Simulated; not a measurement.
# B6Th, a composed functional: a self-consistent calculation at fixed positions

Program: an electronic-structure code (development build), plane waves with its own PAW datasets. The cell is strained, with displaced atoms. It was generated, and needn't be a real material.

## Input

Lengths are in Å, energies in eV and positions fractional. Keys for the starting density, mixing and convergence are left out.

```yaml
crystal:
  lattice:
    - [4.034106, -0.019109, 0.001523]
    - [-0.019109, 4.034504, 0.014612]
    - [0.001523, 0.014612, 4.022977]
  atoms:
    - { symbol: B, position: [0.220106, 0.498824, 0.473452] }
    - { symbol: B, position: [0.48756, 0.218728, 0.46168] }
    - { symbol: B, position: [0.804917, 0.48966, 0.467799] }
    - { symbol: B, position: [0.488579, 0.849988, 0.524703] }
    - { symbol: B, position: [0.503349, 0.520722, 0.200511] }
    - { symbol: B, position: [0.519481, 0.516593, 0.829472] }
    - { symbol: Th, position: [0.020133, 0.002514, 0.002062] }
kpoints:
  mp_grid: { grid: [5, 5, 5], shift: [0.0, 0.0, 0.0] }
magnetization:
  spin_polarized: false
scf:
  occupations: { method: fermi_dirac, width: 0.0361 }
  lower_state_search: "off"
hamiltonian:
  pseudopotentials: { kind: paw }
  xc: { exchange: r2scan, correlation: pbesol }
basis:
  ecutwfc: 500
```

## Result

- Free energy: -14205.7040 eV per cell, -2029.3863 eV per atom (its zero depends on the PAW datasets)
- Energy extrapolated to zero smearing: -14205.7015 eV per cell
- Valence electrons: 30
- k-points at the start of the run: 63
- Spin: not polarised

Electrons near each atom are the smooth valence density's integral over a sphere (radii in Å: B 1.15, Th 1.40). The spheres may overlap, only waves up to 11 Å⁻¹ are summed, and the values aren't ionic charges.

| Atom | Electrons |
|---|---|
| B 1 | 3.92 |
| B 2 | 4.16 |
| B 3 | 3.67 |
| B 4 | 3.61 |
| B 5 | 4.24 |
| B 6 | 3.59 |
| Th 7 | 8.59 |

Long-wave Fourier components of the smooth valence density, as its integral over the cell times exp(-iG·r), in electrons:

| h k l | d, Å | Re | Im |
|---|---|---|---|
| 0 1 0 | 4.034 | -0.30 | -0.13 |
| 1 0 0 | 4.034 | -0.88 | -0.91 |
| 0 0 1 | 4.023 | -0.17 | -1.18 |
| 1 -1 0 | 2.866 | 4.28 | -0.53 |
| 0 1 1 | 2.859 | 3.43 | 1.14 |
| 1 0 1 | 2.850 | 4.09 | 0.04 |
| 1 0 -1 | 2.847 | 4.29 | -0.14 |
| 1 1 0 | 2.839 | 4.20 | -0.76 |
| 0 1 -1 | 2.838 | 4.32 | -0.22 |
| 1 -1 -1 | 2.339 | 4.30 | 0.10 |
| 1 -1 1 | 2.329 | 3.72 | -0.14 |
| 1 1 1 | 2.326 | 4.27 | -0.73 |
| 1 1 -1 | 2.313 | 3.43 | -0.51 |
| 0 2 0 | 2.017 | 2.73 | 0.12 |

This state isn't known to be the ground state.
